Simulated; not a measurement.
# Tb2O4, PBE +U: a self-consistent calculation at fixed positions

Program: an electronic-structure code (development build), plane waves with its own PAW datasets. The cell is a known structure type with other elements put in, at an estimated volume. It was generated, and needn't be a real material.

## Input

Lengths are in Å, energies in eV and positions fractional. Keys for the starting density, mixing and convergence are left out.

```yaml
crystal:
  lattice:
    - [2.58175059, 2.58175059, 0.0]
    - [-2.58175059, 2.58175059, 0.0]
    - [0.0, 0.0, 5.16350118]
  atoms:
    - { symbol: Tb, position: [0.0, 0.0, 0.0], spin: 7.0 }
    - { symbol: Tb, position: [0.5, 0.5, 0.5], spin: 7.0 }
    - { symbol: O, position: [0.5, 0.0, 0.25] }
    - { symbol: O, position: [0.0, 0.5, 0.75] }
    - { symbol: O, position: [0.5, 0.0, 0.75] }
    - { symbol: O, position: [0.0, 0.5, 0.25] }
kpoints:
  mp_grid: { grid: [5, 5, 4], shift: [0.0, 0.0, 0.0] }
magnetization:
  spin_polarized: true
scf:
  occupations: { method: gaussian, width: 0.0546 }
  lower_state_search: full
hamiltonian:
  pseudopotentials: { kind: paw }
  xc: pbe
  hubbard:
    projectors: all-electron-ortho-atomic
    sites: [{ species: Tb, l: f, u_eff: 3.53 }]
basis:
  ecutwfc: 420
```

## Result

- Free energy: -22162.9754 eV per cell, -3693.8292 eV per atom (its zero depends on the PAW datasets)
- Energy extrapolated to zero smearing: -22162.9754 eV per cell
- Valence electrons: 62
- k-points at the start of the run: 51 (the crystal's symmetry wasn't imposed)
- Spin: collinear
- Total spin moment of the cell: about 0.0 μB

Electrons near each atom are the smooth valence density's integral over a sphere (radii in Å: Tb 1.40, O 0.95). The spheres may overlap, only waves up to 11 Å⁻¹ are summed, and the values aren't ionic charges. The spin moments are the program's own, from other spheres that don't overlap.

| Atom | Electrons | Spin moment, μB |
|---|---|---|
| Tb 1 | 17.00 | -6.38 |
| Tb 2 | 17.00 | 6.38 |
| O 3 | 5.76 | 0.00 |
| O 4 | 5.76 | 0.00 |
| O 5 | 5.76 | 0.00 |
| O 6 | 5.76 | 0.00 |

Long-wave Fourier components of the smooth valence density, as its integral over the cell times exp(-iG·r), in electrons:

| h k l | d, Å | Re | Im |
|---|---|---|---|
| 0 1 1 | 2.981 | 22.7 | 0.00 |
| 0 1 -1 | 2.981 | 22.7 | 0.00 |
| 1 0 1 | 2.981 | 22.7 | 0.00 |
| 1 0 -1 | 2.981 | 22.7 | 0.00 |
| 0 0 2 | 2.582 | 3.68 | 0.00 |
| 1 1 0 | 2.582 | 3.69 | 0.00 |
| 1 -1 0 | 2.582 | 3.69 | 0.00 |
| 0 2 0 | 1.826 | 23.6 | 0.00 |
| 1 1 2 | 1.826 | 23.6 | 0.00 |
| 1 1 -2 | 1.826 | 23.6 | 0.00 |
| 1 -1 2 | 1.826 | 23.6 | 0.00 |
| 1 -1 -2 | 1.826 | 23.6 | 0.00 |
| 2 0 0 | 1.826 | 23.6 | 0.00 |
| 0 1 3 | 1.557 | 9.67 | 0.00 |

This state isn't known to be the ground state. An open f shell has many self-consistent states, and a run often ends in a higher one.
